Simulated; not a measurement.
# S6Ba2Bi2Er2, PBE: a self-consistent calculation at fixed positions

Program: an electronic-structure code (development build), plane waves with its own PAW datasets. The cell is a known structure type with other elements put in, then strained and with its atoms displaced. It was generated, and needn't be a real material.

## Input

Lengths are in Å, energies in eV and positions fractional. Keys for the starting density, mixing and convergence are left out.

```yaml
crystal:
  lattice:
    - [0.059147, 4.083439, -0.00588]
    - [9.60637, -1.913966, 0.116784]
    - [2.055566, 0.040828, -8.422914]
  atoms:
    - { symbol: S, position: [0.501095, 0.993781, 0.487917] }
    - { symbol: S, position: [0.639151, 0.349844, 0.700852] }
    - { symbol: S, position: [0.338634, 0.645995, 0.292075] }
    - { symbol: S, position: [0.00891, 0.99486, 0.018086] }
    - { symbol: S, position: [0.376514, 0.654797, 0.89254] }
    - { symbol: S, position: [0.691602, 0.364871, 0.140184] }
    - { symbol: Ba, position: [0.129487, 0.279889, 0.435858] }
    - { symbol: Ba, position: [0.888794, 0.726031, 0.558529] }
    - { symbol: Bi, position: [0.514581, 0.049805, 0.776738] }
    - { symbol: Bi, position: [0.478827, 0.968525, 0.212811] }
    - { symbol: Er, position: [0.170458, 0.330344, 0.934095] }
    - { symbol: Er, position: [0.849334, 0.67315, 0.083451] }
kpoints:
  mp_grid: { grid: [5, 2, 2], shift: [0.5, 0.0, 0.0] }
magnetization:
  spin_polarized: false
scf:
  occupations: { method: fermi_dirac, width: 0.08 }
  lower_state_search: "off"
hamiltonian:
  pseudopotentials: { kind: paw }
  xc: pbe
basis:
  ecutwfc: 420
```

## Result

- Free energy: -66291.8319 eV per cell, -5524.3193 eV per atom (its zero depends on the PAW datasets)
- Energy extrapolated to zero smearing: -66291.3728 eV per cell
- Valence electrons: 130
- k-points at the start of the run: 12
- Spin: not polarised

Electrons near each atom are the smooth valence density's integral over a sphere (radii in Å: S 1.32, Ba 1.40, Bi 1.40, Er 1.40). The spheres may overlap, only waves up to 11 Å⁻¹ are summed, and the values aren't ionic charges.

| Atom | Electrons |
|---|---|
| S 1 | 5.42 |
| S 2 | 5.31 |
| S 3 | 5.33 |
| S 4 | 5.37 |
| S 5 | 5.35 |
| S 6 | 5.34 |
| Ba 7 | 7.35 |
| Ba 8 | 7.33 |
| Bi 9 | 12.75 |
| Bi 10 | 12.88 |
| Er 11 | 19.94 |
| Er 12 | 20.05 |

Long-wave Fourier components of the smooth valence density, as its integral over the cell times exp(-iG·r), in electrons:

| h k l | d, Å | Re | Im |
|---|---|---|---|
| 0 1 0 | 9.386 | 1.61 | -0.53 |
| 0 0 1 | 8.447 | 31.1 | -4.01 |
| 0 1 1 | 7.128 | 6.60 | 0.94 |
| 0 1 -1 | 5.675 | -30.1 | -0.59 |
| 0 2 0 | 4.693 | -8.04 | -0.60 |
| 0 2 1 | 4.562 | -7.76 | -1.20 |
| 0 1 2 | 4.224 | 6.47 | -0.09 |
| 0 0 2 | 4.223 | 10.1 | -3.85 |
| 1 0 0 | 4.011 | -3.37 | -1.59 |
| 1 -1 0 | 3.967 | -2.33 | -2.46 |
| 0 2 -1 | 3.758 | -1.49 | 1.08 |
| 1 0 1 | 3.698 | 17.2 | -4.34 |
| 1 -1 -1 | 3.654 | 17.3 | -0.58 |
| 0 2 2 | 3.564 | -32.9 | 3.27 |

This state isn't known to be the ground state.
